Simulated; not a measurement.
# Cl2H2Ca2, PBE: a self-consistent calculation at fixed positions

Program: an electronic-structure code (development build), plane waves with its own PAW datasets. The cell is strained, with displaced atoms. It was generated, and needn't be a real material.

## Input

Lengths are in Å, energies in eV and positions fractional. Keys for the starting density, mixing and convergence are left out.

```yaml
crystal:
  lattice:
    - [3.762101, 0.011713, 0.014614]
    - [0.011713, 3.793321, -0.004641]
    - [0.025992, -0.008255, 6.746141]
  atoms:
    - { symbol: Cl, position: [0.264504, 0.253207, 0.674297] }
    - { symbol: Cl, position: [0.730916, 0.749134, 0.360358] }
    - { symbol: H, position: [0.789782, 0.245409, 0.993738] }
    - { symbol: H, position: [0.266738, 0.721784, 0.997767] }
    - { symbol: Ca, position: [0.209512, 0.207859, 0.20306] }
    - { symbol: Ca, position: [0.808138, 0.76972, 0.825554] }
kpoints:
  mp_grid: { grid: [5, 5, 3], shift: [0.0, 0.0, 0.5] }
magnetization:
  spin_polarized: false
scf:
  occupations: { method: fermi_dirac }
  lower_state_search: "off"
hamiltonian:
  pseudopotentials: { kind: paw }
  xc: pbe
basis:
  ecutwfc: 420
```

## Result

- Free energy: -5833.1274 eV per cell, -972.1879 eV per atom (its zero depends on the PAW datasets)
- Energy extrapolated to zero smearing: -5833.1274 eV per cell
- Valence electrons: 36
- k-points at the start of the run: 38
- Spin: not polarised

Electrons near each atom are the smooth valence density's integral over a sphere (radii in Å: Cl 1.28, H 0.66, Ca 1.40). The spheres may overlap, only waves up to 11 Å⁻¹ are summed, and the values aren't ionic charges.

| Atom | Electrons |
|---|---|
| Cl 1 | 6.28 |
| Cl 2 | 6.27 |
| H 3 | 0.69 |
| H 4 | 0.69 |
| Ca 5 | 8.46 |
| Ca 6 | 8.53 |

Long-wave Fourier components of the smooth valence density, as its integral over the cell times exp(-iG·r), in electrons:

| h k l | d, Å | Re | Im |
|---|---|---|---|
| 0 0 1 | 6.746 | 1.70 | 0.24 |
| 0 1 0 | 3.793 | 2.34 | 0.17 |
| 1 0 0 | 3.762 | 3.24 | -0.26 |
| 0 0 2 | 3.373 | -10.0 | 2.35 |
| 0 1 -1 | 3.310 | 4.96 | 1.24 |
| 0 1 1 | 3.303 | -3.50 | -0.59 |
| 1 0 1 | 3.296 | -1.97 | 0.69 |
| 1 0 -1 | 3.275 | 6.05 | -0.37 |
| 1 1 0 | 2.679 | -13.3 | -0.29 |
| 1 -1 0 | 2.663 | 14.3 | -0.72 |
| 0 1 -2 | 2.524 | 9.70 | 2.26 |
| 1 0 2 | 2.521 | -12.7 | 2.87 |
| 0 1 2 | 2.518 | -12.6 | 1.91 |
| 1 0 -2 | 2.502 | 9.14 | 1.62 |

This state isn't known to be the ground state.
